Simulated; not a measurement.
# Li2PbSiS4F6AgSn, PBE: a self-consistent calculation at fixed positions

Program: an electronic-structure code (development build), plane waves with its own PAW datasets. The cell is a stack of two films. It was generated, and needn't be a real material.

## Input

Lengths are in Å, energies in eV and positions fractional. Keys for the starting density, mixing and convergence are left out.

```yaml
crystal:
  lattice:
    - [5.442195, -0.159942, 0.014195]
    - [-2.588408, 4.97947, -0.085211]
    - [0.025972, -0.160689, 10.078936]
  atoms:
    - { symbol: Li, position: [0.23932, 0.031409, 0.498744] }
    - { symbol: Li, position: [0.943544, 0.361988, 0.241482] }
    - { symbol: Pb, position: [0.59199, 0.652803, 0.36101] }
    - { symbol: Si, position: [0.249466, 0.951159, 0.09602] }
    - { symbol: S, position: [0.478489, 0.130941, 0.264181] }
    - { symbol: S, position: [0.073895, 0.630456, 0.45981] }
    - { symbol: S, position: [0.22106, 0.601974, 0.064979] }
    - { symbol: S, position: [0.912374, 0.948244, 0.127248] }
    - { symbol: F, position: [0.488354, 0.628979, 0.741422] }
    - { symbol: F, position: [0.824672, 0.624267, 0.952067] }
    - { symbol: F, position: [0.85582, 0.181921, 0.71593] }
    - { symbol: F, position: [0.518461, 0.977526, 0.942849] }
    - { symbol: F, position: [0.117386, 0.845006, 0.722362] }
    - { symbol: F, position: [0.215873, 0.31146, 0.94963] }
    - { symbol: Ag, position: [0.144668, 0.577091, 0.842312] }
    - { symbol: Sn, position: [0.86229, 0.910896, 0.650437] }
kpoints:
  mp_grid: { grid: [4, 4, 2], shift: [0.0, 0.0, 0.0] }
magnetization:
  spin_polarized: false
scf:
  occupations: { method: fermi_dirac }
  lower_state_search: "off"
hamiltonian:
  pseudopotentials: { kind: paw }
  xc: pbe
basis:
  ecutwfc: 420
```

## Result

- Free energy: -35016.4077 eV per cell, -2188.5255 eV per atom (its zero depends on the PAW datasets)
- Energy extrapolated to zero smearing: -35016.2903 eV per cell
- Valence electrons: 123
- k-points at the start of the run: 20
- Spin: not polarised

Electrons near each atom are the smooth valence density's integral over a sphere (radii in Å: Li 1.40, Pb 1.40, Si 1.40, S 1.32, F 0.96, Ag 1.40, Sn 1.40). The spheres may overlap, only waves up to 11 Å⁻¹ are summed, and the values aren't ionic charges.

| Atom | Electrons |
|---|---|
| Li 1 | 3.22 |
| Li 2 | 3.07 |
| Pb 3 | 11.88 |
| Si 4 | 4.82 |
| S 5 | 5.52 |
| S 6 | 5.33 |
| S 7 | 5.75 |
| S 8 | 5.54 |
| F 9 | 6.72 |
| F 10 | 6.61 |
| F 11 | 6.94 |
| F 12 | 6.64 |
| F 13 | 6.88 |
| F 14 | 6.68 |
| Ag 15 | 18.41 |
| Sn 16 | 13.76 |

Long-wave Fourier components of the smooth valence density, as its integral over the cell times exp(-iG·r), in electrons:

| h k l | d, Å | Re | Im |
|---|---|---|---|
| 0 0 1 | 10.075 | 13.9 | 24.7 |
| 0 0 2 | 5.037 | -11.3 | 13.9 |
| 0 1 0 | 4.899 | -6.23 | 28.2 |
| 1 -1 0 | 4.764 | -0.98 | 12.5 |
| 1 0 0 | 4.755 | 14.6 | -6.15 |
| 0 1 -1 | 4.462 | 0.70 | -2.46 |
| 0 1 1 | 4.352 | -18.6 | -5.21 |
| 1 -1 1 | 4.341 | -25.8 | -3.13 |
| 1 0 -1 | 4.318 | -3.06 | -33.1 |
| 1 0 1 | 4.283 | 9.13 | 4.43 |
| 1 -1 -1 | 4.273 | -3.80 | 9.79 |
| 0 1 -2 | 3.569 | 4.81 | 26.2 |
| 1 -1 2 | 3.497 | -1.37 | -22.0 |
| 1 0 -2 | 3.476 | -13.4 | 7.06 |

This state isn't known to be the ground state.
